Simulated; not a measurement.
# GaTl2As6, PBEsol: a self-consistent calculation at fixed positions

Program: an electronic-structure code (development build), plane waves with its own PAW datasets. The cell is a known structure type with other elements put in, at an estimated volume. It was generated, and needn't be a real material.

## Input

Lengths are in Å, energies in eV and positions fractional. Keys for the starting density, mixing and convergence are left out.

```yaml
crystal:
  lattice:
    - [0.0, 4.717397, 4.717397]
    - [4.717397, 0.0, 4.717397]
    - [4.717397, 4.717397, 0.0]
  atoms:
    - { symbol: Ga, position: [0.0, 0.0, 0.0] }
    - { symbol: Tl, position: [0.25, 0.25, 0.25] }
    - { symbol: Tl, position: [0.75, 0.75, 0.75] }
    - { symbol: As, position: [0.76, 0.24, 0.24] }
    - { symbol: As, position: [0.24, 0.76, 0.24] }
    - { symbol: As, position: [0.24, 0.76, 0.76] }
    - { symbol: As, position: [0.76, 0.24, 0.76] }
    - { symbol: As, position: [0.24, 0.24, 0.76] }
    - { symbol: As, position: [0.76, 0.76, 0.24] }
kpoints:
  mp_grid: { grid: [4, 4, 4], shift: [0.0, 0.0, 0.0] }
magnetization:
  spin_polarized: false
scf:
  occupations: { method: fermi_dirac }
  lower_state_search: "off"
hamiltonian:
  pseudopotentials: { kind: paw }
  xc: pbesol
basis:
  ecutwfc: 420
```

## Result

- Free energy: -55206.1023 eV per cell, -6134.0114 eV per atom (its zero depends on the PAW datasets)
- Energy extrapolated to zero smearing: -55206.0228 eV per cell
- Valence electrons: 129
- k-points at the start of the run: 8
- Spin: not polarised

Electrons near each atom are the smooth valence density's integral over a sphere (radii in Å: Ga 1.40, Tl 1.40, As 1.40). The spheres may overlap, only waves up to 11 Å⁻¹ are summed, and the values aren't ionic charges.

| Atom | Electrons |
|---|---|
| Ga 1 | 13.32 |
| Tl 2 | 11.22 |
| Tl 3 | 11.22 |
| As 4 | 13.82 |
| As 5 | 13.82 |
| As 6 | 13.82 |
| As 7 | 13.82 |
| As 8 | 13.82 |
| As 9 | 13.82 |

Long-wave Fourier components of the smooth valence density, as its integral over the cell times exp(-iG·r), in electrons:

| h k l | d, Å | Re | Im |
|---|---|---|---|
| 0 0 1 | 5.447 | 16.3 | 0.00 |
| 0 1 0 | 5.447 | 16.3 | 0.00 |
| 1 0 0 | 5.447 | 16.3 | 0.00 |
| 1 1 1 | 5.447 | 16.3 | 0.00 |
| 0 1 1 | 4.717 | 16.5 | 0.00 |
| 1 0 1 | 4.717 | 16.5 | 0.00 |
| 1 1 0 | 4.717 | 16.5 | 0.00 |
| 0 1 -1 | 3.336 | 3.91 | 0.00 |
| 1 0 -1 | 3.336 | 3.91 | 0.00 |
| 1 1 2 | 3.336 | 3.91 | 0.00 |
| 1 2 1 | 3.336 | 3.91 | 0.00 |
| 1 -1 0 | 3.336 | 3.91 | 0.00 |
| 2 1 1 | 3.336 | 3.91 | 0.00 |
| 1 1 -1 | 2.845 | 7.63 | 0.00 |

This state isn't known to be the ground state.
